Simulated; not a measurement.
# NbO8P2CsW, PBE: a self-consistent calculation at fixed positions

Program: an electronic-structure code (development build), plane waves with its own PAW datasets. The cell is a crystal's, with a point defect. It was generated, and needn't be a real material.

## Input

Lengths are in Å, energies in eV and positions fractional. Keys for the starting density, mixing and convergence are left out.

```yaml
crystal:
  lattice:
    - [4.427044, 2.83321, 0.122134]
    - [4.27127, -2.574559, -0.12591]
    - [0.499653, -0.403854, -9.32412]
  atoms:
    - { symbol: Nb, position: [0.003919, 0.002958, 0.502513] }
    - { symbol: O, position: [0.79591, 0.782946, 0.584229] }
    - { symbol: O, position: [0.209074, 0.211722, 0.415331] }
    - { symbol: O, position: [0.673053, 0.678126, 0.8516] }
    - { symbol: O, position: [0.321207, 0.317222, 0.148759] }
    - { symbol: O, position: [0.308317, 0.781663, 0.646876] }
    - { symbol: O, position: [0.214505, 0.68356, 0.351331] }
    - { symbol: O, position: [0.690669, 0.214508, 0.353408] }
    - { symbol: O, position: [0.792016, 0.305896, 0.645168] }
    - { symbol: P, position: [0.643249, 0.639581, 0.69542] }
    - { symbol: P, position: [0.356875, 0.360667, 0.305145] }
    - { symbol: Cs, position: [0.998496, 0.004064, 0.998988] }
    - { symbol: W, position: [0.39506, 0.307366, 0.730628] }
kpoints:
  mp_grid: { grid: [4, 4, 2], shift: [0.5, 0.0, 0.5] }
magnetization:
  spin_polarized: false
scf:
  occupations: { method: fermi_dirac }
  lower_state_search: "off"
hamiltonian:
  pseudopotentials: { kind: paw }
  xc: pbe
total_charge: 1
basis:
  ecutwfc: 420
```

## Result

- Free energy: -26664.2341 eV per cell, -2051.0949 eV per atom (its zero depends on the PAW datasets)
- Energy extrapolated to zero smearing: -26664.0620 eV per cell
- Valence electrons: 93
- k-points at the start of the run: 16
- Spin: not polarised

Electrons near each atom are the smooth valence density's integral over a sphere (radii in Å: Nb 1.40, O 0.95, P 1.39, Cs 1.40, W 1.40). The spheres may overlap, only waves up to 11 Å⁻¹ are summed, and the values aren't ionic charges.

| Atom | Electrons |
|---|---|
| Nb 1 | 11.78 |
| O 2 | 5.84 |
| O 3 | 5.85 |
| O 4 | 5.78 |
| O 5 | 5.79 |
| O 6 | 5.89 |
| O 7 | 5.85 |
| O 8 | 5.82 |
| O 9 | 5.86 |
| P 10 | 8.96 |
| P 11 | 8.95 |
| Cs 12 | 6.65 |
| W 13 | 12.02 |

Long-wave Fourier components of the smooth valence density, as its integral over the cell times exp(-iG·r), in electrons:

| h k l | d, Å | Re | Im |
|---|---|---|---|
| 0 0 1 | 9.295 | -25.6 | 12.7 |
| 1 0 0 | 4.710 | -0.33 | -6.72 |
| 0 0 2 | 4.647 | -3.44 | -2.69 |
| 0 1 0 | 4.450 | 3.18 | -9.80 |
| 1 1 0 | 4.336 | 11.5 | 9.10 |
| 1 0 -1 | 4.285 | 4.83 | 8.40 |
| 0 1 1 | 4.188 | -13.8 | -2.04 |
| 1 0 1 | 4.123 | -17.1 | -6.37 |
| 1 1 1 | 4.020 | -0.33 | -3.19 |
| 0 1 -1 | 3.859 | 1.86 | 4.20 |
| 1 1 -1 | 3.845 | -17.8 | 1.09 |
| 0 1 2 | 3.397 | 18.6 | 7.41 |
| 1 0 -2 | 3.390 | 21.4 | 3.97 |
| 1 1 2 | 3.266 | 7.27 | -7.16 |

This state isn't known to be the ground state.
